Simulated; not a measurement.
# MnN, a composed functional: a self-consistent calculation at fixed positions

Program: an electronic-structure code (development build), plane waves with its own PAW datasets. The cell is a known structure type with other elements put in, at an estimated volume. It was generated, and needn't be a real material.

## Input

Lengths are in Å, energies in eV and positions fractional. Keys for the starting density, mixing and convergence are left out.

```yaml
crystal:
  lattice:
    - [1.425823, 2.469593, 0.0]
    - [-1.425823, 2.469593, 0.0]
    - [0.0, 0.0, 2.706153]
  atoms:
    - { symbol: Mn, position: [0.3333, 0.3334, 0.5], spin: 4.5 }
    - { symbol: "N", position: [0.0, 0.0, 0.0] }
kpoints:
  mp_grid: { grid: [7, 7, 7], shift: [0, 0, 0] }
magnetization:
  spin_polarized: true
scf:
  occupations: { method: fermi_dirac }
hamiltonian:
  pseudopotentials: { kind: paw }
  xc:
    exchange: pbe
    correlation: pbe
    exx: { coeff: 0.251, omega: 0.25 }
basis:
  ecutwfc: 420
```

## Result

- Free energy: -4281.5670 eV per cell, -2140.7835 eV per atom (its zero depends on the PAW datasets)
- Energy extrapolated to zero smearing: -4281.5589 eV per cell
- Valence electrons: 20
- k-points at the start of the run: 64
- Spin: collinear
- Total spin moment of the cell: about 4.0 μB

Electrons near each atom are the smooth valence density's integral over a sphere (radii in Å: Mn 1.40, N 1.02). The spheres may overlap, only waves up to 11 Å⁻¹ are summed, and the values aren't ionic charges. The spin moments are the program's own, from other spheres that don't overlap.

| Atom | Electrons | Spin moment, μB |
|---|---|---|
| Mn 1 | 14.77 | 3.75 |
| N 2 | 4.91 | -0.26 |

Long-wave Fourier components of the smooth valence density, as the integral over the cell of the density times exp(-iG·r), in electrons:

| h k l | d, Å | Re | Im |
|---|---|---|---|
| 0 0 1 | 2.706 | -6.46 | 0.00 |
| 0 1 0 | 2.470 | -1.69 | -7.86 |
| 1 0 0 | 2.470 | -1.68 | -7.86 |
| 1 1 0 | 2.470 | -1.68 | 7.86 |
| 0 1 1 | 1.824 | 5.08 | 5.93 |
| 0 1 -1 | 1.824 | 5.08 | 5.93 |
| 1 1 1 | 1.824 | 5.08 | -5.94 |
| 1 1 -1 | 1.824 | 5.08 | -5.94 |
| 1 0 1 | 1.824 | 5.08 | 5.94 |
| 1 0 -1 | 1.824 | 5.08 | 5.94 |
| 1 2 0 | 1.426 | 5.67 | 0.00 |
| 1 -1 0 | 1.426 | 5.67 | 0.00 |
| 2 1 0 | 1.426 | 5.67 | 0.00 |
| 0 0 2 | 1.353 | 5.08 | 0.00 |

This state isn't known to be the ground state.
